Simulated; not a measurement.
# Sn2Si2Ho2, PBE: a self-consistent calculation at fixed positions

Program: an electronic-structure code (development build), plane waves with its own PAW datasets. The cell is disordered. It was generated, and needn't be a real material.

## Input

Lengths are in Å, energies in eV and positions fractional. Keys for the starting density, mixing and convergence are left out.

```yaml
crystal:
  lattice:
    - [5.961728, 0.877902, 0.206251]
    - [0.303048, 5.755258, 1.046763]
    - [0.287616, 0.044162, 4.265879]
  atoms:
    - { symbol: Sn, position: [0.885807, 0.856182, 0.976281] }
    - { symbol: Sn, position: [0.166972, 0.809412, 0.432454] }
    - { symbol: Si, position: [0.956246, 0.218716, 0.550882] }
    - { symbol: Si, position: [0.572917, 0.600486, 0.148] }
    - { symbol: Ho, position: [0.205154, 0.387694, 0.967685] }
    - { symbol: Ho, position: [0.551604, 0.04945, 0.489812] }
kpoints:
  mp_grid: { grid: [3, 3, 4], shift: [0.5, 0.5, 0.5] }
magnetization:
  spin_polarized: false
scf:
  occupations: { method: fermi_dirac }
  lower_state_search: "off"
hamiltonian:
  pseudopotentials: { kind: paw }
  xc: pbe
basis:
  ecutwfc: 420
```

## Result

- Free energy: -35953.0536 eV per cell, -5992.1756 eV per atom (its zero depends on the PAW datasets)
- Energy extrapolated to zero smearing: -35952.3985 eV per cell
- Valence electrons: 78
- k-points at the start of the run: 18
- Spin: not polarised

Electrons near each atom are the smooth valence density's integral over a sphere (radii in Å: Sn 1.40, Si 1.40, Ho 1.40). The spheres may overlap, only waves up to 11 Å⁻¹ are summed, and the values aren't ionic charges.

| Atom | Electrons |
|---|---|
| Sn 1 | 12.60 |
| Sn 2 | 12.51 |
| Si 3 | 3.31 |
| Si 4 | 3.06 |
| Ho 5 | 19.06 |
| Ho 6 | 19.06 |

Long-wave Fourier components of the smooth valence density, as its integral over the cell times exp(-iG·r), in electrons:

| h k l | d, Å | Re | Im |
|---|---|---|---|
| 1 0 0 | 5.894 | 2.83 | -12.1 |
| 0 1 0 | 5.649 | 13.2 | 1.74 |
| 1 1 0 | 4.518 | -15.4 | 27.3 |
| 0 0 1 | 4.187 | -0.31 | -1.47 |
| 1 -1 0 | 3.747 | -4.13 | 7.24 |
| 0 1 1 | 3.689 | -19.0 | -6.19 |
| 1 0 1 | 3.526 | 18.0 | -2.97 |
| 1 1 1 | 3.414 | -11.4 | 1.69 |
| 1 0 -1 | 3.312 | 18.7 | -7.78 |
| 0 1 -1 | 3.112 | -26.7 | -0.92 |
| 2 0 0 | 2.947 | -2.21 | -14.6 |
| 1 -1 -1 | 2.902 | 36.4 | 10.7 |
| 2 1 0 | 2.837 | 11.2 | 1.63 |
| 0 2 0 | 2.825 | 4.69 | 16.8 |

This state isn't known to be the ground state.
